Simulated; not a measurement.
# Cu4F8, PBE: a self-consistent calculation at fixed positions

Program: an electronic-structure code (development build), plane waves with its own PAW datasets. The cell is a known structure type with other elements put in, at an estimated volume. It was generated, and needn't be a real material.

## Input

Lengths are in Å, energies in eV and positions fractional. Keys for the starting density, mixing and convergence are left out.

```yaml
crystal:
  lattice:
    - [3.00056447, 0.0, 4.77224147]
    - [0.0, 4.76045834, 0.0]
    - [-3.05197363, 0.0, 4.77224147]
  atoms:
    - { symbol: Cu, position: [0.242, 0.975, 0.783], spin: 1.0 }
    - { symbol: Cu, position: [0.758, 0.475, 0.717], spin: -1.0 }
    - { symbol: Cu, position: [0.758, 0.025, 0.217], spin: 1.0 }
    - { symbol: Cu, position: [0.242, 0.525, 0.283], spin: -1.0 }
    - { symbol: F, position: [0.1, 0.21, 0.1] }
    - { symbol: F, position: [0.9, 0.71, 0.4] }
    - { symbol: F, position: [0.9, 0.79, 0.9] }
    - { symbol: F, position: [0.1, 0.29, 0.6] }
    - { symbol: F, position: [0.39, 0.69, 0.9] }
    - { symbol: F, position: [0.61, 0.19, 0.6] }
    - { symbol: F, position: [0.61, 0.31, 0.1] }
    - { symbol: F, position: [0.39, 0.81, 0.4] }
kpoints:
  mp_grid: { grid: [4, 4, 4], shift: [0.0, 0.5, 0.5] }
magnetization:
  spin_polarized: true
scf:
  occupations: { method: methfessel_paxton, width: 0.0535 }
hamiltonian:
  pseudopotentials: { kind: paw }
  xc: pbe
basis:
  ecutwfc: 420
```

## Result

- Free energy: -32962.4294 eV per cell, -2746.8691 eV per atom (its zero depends on the PAW datasets)
- Energy extrapolated to zero smearing: -32962.4293 eV per cell
- Valence electrons: 132
- k-points at the start of the run: 32
- Spin: collinear
- Total spin moment of the cell: about -4.0 μB

Electrons near each atom are the smooth valence density's integral over a sphere (radii in Å: Cu 1.40, F 0.96). The spheres may overlap, only waves up to 11 Å⁻¹ are summed, and the values aren't ionic charges. The spin moments are the program's own, from other spheres that don't overlap.

| Atom | Electrons | Spin moment, μB |
|---|---|---|
| Cu 1 | 18.80 | -0.72 |
| Cu 2 | 18.80 | -0.72 |
| Cu 3 | 18.80 | -0.72 |
| Cu 4 | 18.80 | -0.72 |
| F 5 | 6.71 | -0.13 |
| F 6 | 6.71 | -0.13 |
| F 7 | 6.71 | -0.13 |
| F 8 | 6.71 | -0.13 |
| F 9 | 6.71 | -0.13 |
| F 10 | 6.71 | -0.13 |
| F 11 | 6.71 | -0.13 |
| F 12 | 6.71 | -0.13 |

Long-wave Fourier components of the smooth valence density, as its integral over the cell times exp(-iG·r), in electrons:

| h k l | d, Å | Re | Im |
|---|---|---|---|
| 1 0 0 | 5.099 | 4.41 | 0.00 |
| 0 1 1 | 3.488 | 10.1 | 0.00 |
| 0 1 -1 | 3.488 | 10.1 | 0.00 |
| 1 1 0 | 3.480 | 10.1 | 0.00 |
| 1 -1 0 | 3.480 | -10.1 | 0.00 |
| 1 1 1 | 3.370 | 62.5 | 0.00 |
| 1 -1 1 | 3.370 | 62.5 | 0.00 |
| 1 0 2 | 2.822 | 21.3 | 0.00 |
| 0 0 2 | 2.562 | -36.6 | 0.00 |
| 1 1 -1 | 2.554 | -38.7 | 0.00 |
| 1 -1 -1 | 2.554 | -38.7 | 0.00 |
| 2 0 0 | 2.550 | -43.2 | 0.00 |
| 1 1 2 | 2.428 | -8.66 | 0.00 |
| 1 -1 2 | 2.428 | 8.66 | 0.00 |

This state isn't known to be the ground state.
